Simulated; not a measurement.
# Br4Cd2, a composed functional: a self-consistent calculation at fixed positions

Program: an electronic-structure code (development build), plane waves with its own PAW datasets. The cell is strained, with displaced atoms. It was generated, and needn't be a real material.

## Input

Lengths are in Å, energies in eV and positions fractional. Keys for the starting density, mixing and convergence are left out.

```yaml
crystal:
  lattice:
    - [1.931764, 3.428489, 0.054626]
    - [-1.956274, 3.44264, 0.076951]
    - [-0.070369, 0.23945, 12.561837]
  atoms:
    - { symbol: Br, position: [0.38019, 0.32579, 0.97997] }
    - { symbol: Br, position: [0.666605, 0.661045, 0.520732] }
    - { symbol: Cd, position: [0.295222, 0.431091, 0.370182] }
    - { symbol: Cd, position: [0.698187, 0.673172, 0.902995] }
    - { symbol: Br, position: [0.043824, 0.986162, 0.266593] }
    - { symbol: Br, position: [0.935014, 0.03199, 0.752687] }
kpoints:
  mp_grid: { grid: [5, 5, 2], shift: [0.5, 0.0, 0.5] }
magnetization:
  spin_polarized: false
scf:
  occupations: { method: fermi_dirac }
  lower_state_search: "off"
hamiltonian:
  pseudopotentials: { kind: paw }
  xc: { exchange: { rpw86: 0.87, pbe: 0.13 }, correlation: pbe }
basis:
  ecutwfc: 420
```

## Result

- Free energy: -27846.7744 eV per cell, -4641.1291 eV per atom (its zero depends on the PAW datasets)
- Energy extrapolated to zero smearing: -27846.7744 eV per cell
- Valence electrons: 68
- k-points at the start of the run: 25
- Spin: not polarised

Electrons near each atom are the smooth valence density's integral over a sphere (radii in Å: Br 1.40, Cd 1.40). The spheres may overlap, only waves up to 11 Å⁻¹ are summed, and the values aren't ionic charges.

| Atom | Electrons |
|---|---|
| Br 1 | 6.32 |
| Br 2 | 6.01 |
| Cd 3 | 18.79 |
| Cd 4 | 18.86 |
| Br 5 | 6.28 |
| Br 6 | 6.05 |

Long-wave Fourier components of the smooth valence density, as its integral over the cell times exp(-iG·r), in electrons:

| h k l | d, Å | Re | Im |
|---|---|---|---|
| 0 0 1 | 12.554 | 1.94 | -1.19 |
| 0 0 2 | 6.277 | 4.77 | 35.9 |
| 0 0 3 | 4.185 | 9.15 | 8.18 |
| 1 1 0 | 3.434 | -7.83 | 4.27 |
| 0 1 0 | 3.393 | -16.3 | 6.20 |
| 1 0 0 | 3.373 | -6.39 | 0.87 |
| 1 1 1 | 3.345 | 8.56 | -16.2 |
| 0 1 1 | 3.300 | -7.16 | 13.7 |
| 1 1 -1 | 3.280 | -21.0 | -7.44 |
| 1 0 1 | 3.265 | -21.9 | 15.0 |
| 0 1 -1 | 3.252 | 13.8 | 3.46 |
| 1 0 -1 | 3.250 | 17.8 | 15.7 |
| 0 0 4 | 3.139 | -12.9 | 5.73 |
| 1 1 2 | 3.062 | -16.5 | -14.0 |

This state isn't known to be the ground state.
